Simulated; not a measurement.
# Yb2F, r2SCAN: a self-consistent calculation at fixed positions

Program: an electronic-structure code (development build), plane waves with its own PAW datasets. The cell is a known structure type with other elements put in, at an estimated volume. It was generated, and needn't be a real material.

## Input

Lengths are in Å, energies in eV and positions fractional. Keys for the starting density, mixing and convergence are left out.

```yaml
crystal:
  lattice:
    - [0.0, 3.565187, 0.0]
    - [3.565187, 0.0, 0.0]
    - [1.782594, 1.782594, -5.868238]
  atoms:
    - { symbol: Yb, position: [0.3446, 0.3446, 0.3108] }
    - { symbol: Yb, position: [0.6554, 0.6554, 0.6892] }
    - { symbol: F, position: [0.0, 0.0, 0.0] }
kpoints:
  mp_grid: { grid: [5, 5, 3], shift: [0.0, 0.0, 0.5] }
magnetization:
  spin_polarized: false
scf:
  occupations: { method: fermi_dirac }
  lower_state_search: standard
hamiltonian:
  pseudopotentials: { kind: paw }
  xc: r2scan
basis:
  ecutwfc: 500
```

## Result

- Free energy: -28422.1461 eV per cell, -9474.0487 eV per atom (its zero depends on the PAW datasets)
- Energy extrapolated to zero smearing: -28422.0647 eV per cell
- Valence electrons: 55
- k-points at the start of the run: 24
- Spin: not polarised

Electrons near each atom are the smooth valence density's integral over a sphere (radii in Å: Yb 1.40, F 0.96). The spheres may overlap, only waves up to 11 Å⁻¹ are summed, and the values aren't ionic charges.

| Atom | Electrons |
|---|---|
| Yb 1 | 22.04 |
| Yb 2 | 22.04 |
| F 3 | 6.64 |

Long-wave Fourier components of the smooth valence density, as its integral over the cell times exp(-iG·r), in electrons:

| h k l | d, Å | Re | Im |
|---|---|---|---|
| 0 0 1 | 5.868 | -9.46 | 0.00 |
| 0 1 1 | 3.411 | -13.8 | 0.00 |
| 1 0 1 | 3.411 | -13.8 | 0.00 |
| 0 1 0 | 3.411 | -13.8 | 0.00 |
| 1 0 0 | 3.411 | -13.8 | 0.00 |
| 0 0 2 | 2.934 | -17.9 | 0.00 |
| 0 1 2 | 2.635 | 34.8 | 0.00 |
| 0 1 -1 | 2.635 | 34.8 | 0.00 |
| 1 0 2 | 2.635 | 34.8 | 0.00 |
| 1 0 -1 | 2.635 | 34.8 | 0.00 |
| 1 1 1 | 2.521 | 34.3 | 0.00 |
| 1 -1 0 | 2.521 | 34.3 | 0.00 |
| 1 1 0 | 2.316 | -5.52 | 0.00 |
| 1 1 2 | 2.316 | -5.52 | 0.00 |

This state isn't known to be the ground state.
